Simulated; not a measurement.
# SmRh2Ga2, PBE: a self-consistent calculation at fixed positions

Program: an electronic-structure code (development build), plane waves with its own PAW datasets. The cell is a known structure type with other elements put in, then strained and with its atoms displaced. It was generated, and needn't be a real material.

## Input

Lengths are in Å, energies in eV and positions fractional. Keys for the starting density, mixing and convergence are left out.

```yaml
crystal:
  lattice:
    - [-0.035665, 4.094231, 0.093866]
    - [4.215916, -0.035665, 0.155146]
    - [1.898557, 1.913381, -5.166135]
  atoms:
    - { symbol: Sm, position: [0.009896, 0.98392, 0.012734] }
    - { symbol: Rh, position: [0.791269, 0.276728, 0.486809] }
    - { symbol: Rh, position: [0.223842, 0.780634, 0.479534] }
    - { symbol: Ga, position: [0.377373, 0.401373, 0.200274] }
    - { symbol: Ga, position: [0.63944, 0.56905, 0.728454] }
kpoints:
  mp_grid: { grid: [5, 5, 4], shift: [0.0, 0.5, 0.5] }
magnetization:
  spin_polarized: true
scf:
  occupations: { method: fermi_dirac }
hamiltonian:
  pseudopotentials: { kind: paw }
  xc: pbe
basis:
  ecutwfc: 420
```

## Result

- Free energy: -28618.5707 eV per cell, -5723.7141 eV per atom (its zero depends on the PAW datasets)
- Energy extrapolated to zero smearing: -28618.4239 eV per cell
- Valence electrons: 76
- k-points at the start of the run: 50
- Spin: collinear
- Total spin moment of the cell: about 5.8 μB

Electrons near each atom are the smooth valence density's integral over a sphere (radii in Å: Sm 1.40, Rh 1.40, Ga 1.40). The spheres may overlap, only waves up to 11 Å⁻¹ are summed, and the values aren't ionic charges. The spin moments are the program's own, from other spheres that don't overlap.

| Atom | Electrons | Spin moment, μB |
|---|---|---|
| Sm 1 | 13.76 | 5.53 |
| Rh 2 | 16.54 | -0.02 |
| Rh 3 | 16.35 | -0.04 |
| Ga 4 | 12.42 | 0.01 |
| Ga 5 | 12.83 | 0.00 |

Long-wave Fourier components of the smooth valence density, as its integral over the cell times exp(-iG·r), in electrons:

| h k l | d, Å | Re | Im |
|---|---|---|---|
| 0 0 1 | 5.276 | -14.3 | -3.65 |
| 0 1 0 | 4.011 | -6.70 | -0.63 |
| 1 0 0 | 3.874 | 2.16 | -0.20 |
| 0 1 1 | 3.813 | -0.26 | -3.46 |
| 1 0 1 | 3.756 | -11.3 | -4.58 |
| 1 -1 0 | 2.962 | 5.08 | -6.69 |
| 1 1 1 | 2.904 | 5.34 | 6.79 |
| 0 1 -1 | 2.802 | 14.7 | 0.70 |
| 1 0 -1 | 2.729 | 15.3 | -2.46 |
| 1 1 0 | 2.639 | 29.4 | -3.78 |
| 0 0 2 | 2.638 | 11.0 | -4.46 |
| 1 0 2 | 2.609 | 20.4 | 2.60 |
| 0 1 2 | 2.606 | 17.7 | 6.10 |
| 1 -1 1 | 2.603 | 31.2 | 3.02 |

This state isn't known to be the ground state. An open f shell has many self-consistent states, and a run often ends in a higher one.
